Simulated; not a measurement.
# LuO3V, B3LYP5: a self-consistent calculation at fixed positions

Program: an electronic-structure code (development build), plane waves with its own PAW datasets. The cell is a crystal's, with a point defect. It was generated, and needn't be a real material.

## Input

Lengths are in Å, energies in eV and positions fractional. Keys for the starting density, mixing and convergence are left out.

```yaml
crystal:
  lattice:
    - [3.796992, -0.006426, 0.004157]
    - [-0.006426, 3.804272, 0.003814]
    - [0.004157, 0.003814, 3.801895]
  atoms:
    - { symbol: Lu, position: [0.02963, 0.018828, 0.004651] }
    - { symbol: O, position: [0.510765, 0.494465, 0.001577] }
    - { symbol: O, position: [0.992743, 0.494661, 0.481115] }
    - { symbol: O, position: [0.514775, 0.02159, 0.49802] }
    - { symbol: V, position: [0.469985, 0.503928, 0.524588], spin: 2.0 }
kpoints:
  mp_grid: { grid: [5, 5, 5], shift: [0, 0, 0] }
magnetization:
  spin_polarized: true
scf:
  occupations: { method: fermi_dirac }
hamiltonian:
  pseudopotentials: { kind: paw }
  xc: b3lyp5
basis:
  ecutwfc: 420
```

## Result

- Free energy: -19363.2309 eV per cell, -3872.6462 eV per atom (its zero depends on the PAW datasets)
- Energy extrapolated to zero smearing: -19363.2307 eV per cell
- Valence electrons: 56
- k-points at the start of the run: 63
- Spin: collinear
- Total spin moment of the cell: about 2.0 μB

Electrons near each atom are the smooth valence density's integral over a sphere (radii in Å: Lu 1.40, O 0.95, V 1.40). The spheres may overlap, only waves up to 11 Å⁻¹ are summed, and the values aren't ionic charges. The spin moments are the program's own, from other spheres that don't overlap.

| Atom | Electrons | Spin moment, μB |
|---|---|---|
| Lu 1 | 22.54 | 0.03 |
| O 2 | 5.84 | 0.03 |
| O 3 | 5.84 | 0.03 |
| O 4 | 5.83 | 0.03 |
| V 5 | 13.94 | 1.35 |

Long-wave Fourier components of the smooth valence density, as its integral over the cell times exp(-iG·r), in electrons:

| h k l | d, Å | Re | Im |
|---|---|---|---|
| 0 1 0 | 3.804 | 4.32 | -3.09 |
| 0 0 1 | 3.802 | 4.61 | 0.19 |
| 1 0 0 | 3.797 | 4.31 | -4.31 |
| 1 -1 0 | 2.692 | 19.3 | -0.10 |
| 0 1 1 | 2.692 | 19.1 | -2.68 |
| 1 0 1 | 2.689 | 19.2 | -3.88 |
| 0 1 -1 | 2.687 | 19.4 | -0.35 |
| 1 0 -1 | 2.684 | 18.7 | 0.21 |
| 1 1 0 | 2.683 | 18.6 | -3.06 |
| 1 -1 1 | 2.197 | 17.6 | -1.46 |
| 1 -1 -1 | 2.197 | 18.2 | -3.43 |
| 1 1 1 | 2.195 | 16.9 | -4.77 |
| 1 1 -1 | 2.189 | 17.4 | -6.79 |
| 0 2 0 | 1.902 | 25.3 | -3.44 |

This state isn't known to be the ground state. A hybrid can settle in a wrong state on a partly filled d or f shell, so these values are doubtful.
